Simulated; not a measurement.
# Ti4Cl4O4H4, PBE +U: a self-consistent calculation at fixed positions

Program: an electronic-structure code (development build), plane waves with its own PAW datasets. The cell is a known structure type with other elements put in, at an estimated volume. It was generated, and needn't be a real material.

## Input

Lengths are in Å, energies in eV and positions fractional. Keys for the starting density, mixing and convergence are left out.

```yaml
crystal:
  lattice:
    - [0.0, 6.08157446, 0.0]
    - [-1.75560167, 3.04078723, 9.85247303]
    - [1.75560167, 3.04078723, 9.85247303]
  atoms:
    - { symbol: Ti, position: [0.33335, 5.0e-05, 0.99995], spin: 1.0 }
    - { symbol: Ti, position: [0.83335, 0.50005, 0.49995], spin: -1.0 }
    - { symbol: Ti, position: [0.41665, 0.25005, 0.24995], spin: 1.0 }
    - { symbol: Ti, position: [0.91665, 0.75005, 0.74995], spin: -1.0 }
    - { symbol: Cl, position: [0.16485, 0.16855, 0.16845], spin: 0.0 }
    - { symbol: Cl, position: [0.66485, 0.66855, 0.66845], spin: 0.0 }
    - { symbol: Cl, position: [0.24815, 0.41855, 0.41845], spin: 0.0 }
    - { symbol: Cl, position: [0.74815, 0.91855, 0.91845], spin: 0.0 }
    - { symbol: O, position: [0.45, 0.55, 0.55], spin: 0.0 }
    - { symbol: O, position: [0.95, 0.05, 0.05], spin: 0.0 }
    - { symbol: O, position: [0.2, 0.8, 0.8], spin: 0.0 }
    - { symbol: O, position: [0.7, 0.3, 0.3], spin: 0.0 }
    - { symbol: H, position: [0.0, 0.0, 0.0], spin: 0.0 }
    - { symbol: H, position: [0.5, 0.5, 0.5], spin: 0.0 }
    - { symbol: H, position: [0.25, 0.75, 0.75], spin: 0.0 }
    - { symbol: H, position: [0.75, 0.25, 0.25], spin: 0.0 }
kpoints:
  mp_grid: { grid: [3, 5, 5], shift: [0.0, 0.0, 0.0] }
magnetization:
  spin_polarized: true
scf:
  occupations: { method: fermi_dirac }
hamiltonian:
  pseudopotentials: { kind: paw }
  xc: pbe
  hubbard:
    projectors: all-electron-ortho-atomic
    sites: [{ species: Ti, l: d, u_eff: 3.23 }]
basis:
  ecutwfc: 420
```

## Result

- Free energy: -16650.6705 eV per cell, -1040.6669 eV per atom (its zero depends on the PAW datasets)
- Energy extrapolated to zero smearing: -16650.6705 eV per cell
- Valence electrons: 104
- k-points at the start of the run: 38
- Spin: collinear
- Total spin moment of the cell: about 0.0 μB

Electrons near each atom are the smooth valence density's integral over a sphere (radii in Å: Ti 1.40, Cl 1.28, O 0.95, H 0.66). The spheres may overlap, only waves up to 11 Å⁻¹ are summed, and the values aren't ionic charges. The spin moments are the program's own, from other spheres that don't overlap.

| Atom | Electrons | Spin moment, μB |
|---|---|---|
| Ti 1 | 10.87 | 1.27 |
| Ti 2 | 10.87 | -1.27 |
| Ti 3 | 10.87 | 1.27 |
| Ti 4 | 10.87 | -1.27 |
| Cl 5 | 6.29 | -0.01 |
| Cl 6 | 6.29 | 0.01 |
| Cl 7 | 6.29 | 0.00 |
| Cl 8 | 6.29 | 0.00 |
| O 9 | 5.82 | 0.01 |
| O 10 | 5.82 | -0.01 |
| O 11 | 5.82 | 0.00 |
| O 12 | 5.82 | 0.00 |
| H 13 | 1.10 | 0.00 |
| H 14 | 1.10 | 0.00 |
| H 15 | 1.10 | 0.00 |
| H 16 | 1.10 | 0.00 |

Long-wave Fourier components of the smooth valence density, as its integral over the cell times exp(-iG·r), in electrons:

| h k l | d, Å | Re | Im |
|---|---|---|---|
| 0 2 2 | 4.926 | 38.2 | -1.44 |
| 1 1 0 | 3.041 | -1.51 | 0.01 |
| 1 0 1 | 3.041 | -1.51 | -0.01 |
| 2 1 1 | 3.041 | -1.48 | 0.00 |
| 1 0 -1 | 2.906 | 9.80 | -18.6 |
| 1 1 2 | 2.906 | -9.80 | -18.6 |
| 1 2 1 | 2.906 | -9.81 | -18.5 |
| 1 -1 0 | 2.906 | 9.81 | -18.5 |
| 2 0 0 | 2.906 | -9.80 | 18.5 |
| 2 2 2 | 2.906 | 9.80 | 18.5 |
| 1 2 3 | 2.587 | -3.60 | -20.3 |
| 1 -2 -1 | 2.587 | -3.60 | 20.3 |
| 1 -1 -2 | 2.587 | -3.60 | 20.3 |
| 1 3 2 | 2.587 | -3.60 | -20.3 |

This state isn't known to be the ground state.
